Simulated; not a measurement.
# CeCu, PBE: a self-consistent calculation at fixed positions

Program: an electronic-structure code (development build), plane waves with its own PAW datasets. The cell is a known structure type with other elements put in, at an estimated volume. It was generated, and needn't be a real material.

## Input

Lengths are in Å, energies in eV and positions fractional. Keys for the starting density, mixing and convergence are left out.

```yaml
crystal:
  lattice:
    - [3.56395464, 0.0, 0.0]
    - [0.0, 3.56395464, 0.0]
    - [0.0, 0.0, 3.56395464]
  atoms:
    - { symbol: Ce, position: [0.5, 0.5, 0.5] }
    - { symbol: Cu, position: [0.0, 0.0, 0.0] }
kpoints:
  mp_grid: { grid: [5, 5, 5], shift: [0.0, 0.0, 0.0] }
magnetization:
  spin_polarized: true
scf:
  occupations: { method: fermi_dirac }
hamiltonian:
  pseudopotentials: { kind: paw }
  xc: pbe
basis:
  ecutwfc: 420
```

## Result

- Free energy: -13200.9005 eV per cell, -6600.4502 eV per atom (its zero depends on the PAW datasets)
- Energy extrapolated to zero smearing: -13200.7915 eV per cell
- Valence electrons: 31
- k-points at the start of the run: 10
- Spin: collinear
- Total spin moment of the cell: about -0.8 μB

Electrons near each atom are the smooth valence density's integral over a sphere (radii in Å: Ce 1.40, Cu 1.40). The spheres may overlap, only waves up to 11 Å⁻¹ are summed, and the values aren't ionic charges. The spin moments are the program's own, from other spheres that don't overlap.

| Atom | Electrons | Spin moment, μB |
|---|---|---|
| Ce 1 | 9.44 | -0.65 |
| Cu 2 | 18.45 | -0.02 |

Long-wave Fourier components of the smooth valence density, as the integral over the cell of the density times exp(-iG·r), in electrons:

| h k l | d, Å | Re | Im |
|---|---|---|---|
| 0 0 1 | 3.564 | 9.77 | 0.00 |
| 0 1 0 | 3.564 | 9.77 | 0.00 |
| 1 0 0 | 3.564 | 9.77 | 0.00 |
| 0 1 1 | 2.520 | 16.5 | 0.00 |
| 0 1 -1 | 2.520 | 16.5 | 0.00 |
| 1 0 1 | 2.520 | 16.5 | 0.00 |
| 1 0 -1 | 2.520 | 16.5 | 0.00 |
| 1 1 0 | 2.520 | 16.5 | 0.00 |
| 1 -1 0 | 2.520 | 16.5 | 0.00 |
| 1 1 1 | 2.058 | 9.72 | 0.00 |
| 1 1 -1 | 2.058 | 9.72 | 0.00 |
| 1 -1 1 | 2.058 | 9.72 | 0.00 |
| 1 -1 -1 | 2.058 | 9.72 | 0.00 |
| 0 0 2 | 1.782 | 11.0 | 0.00 |

This state isn't known to be the ground state. An open f shell has many self-consistent states, and a run often ends in a higher one.
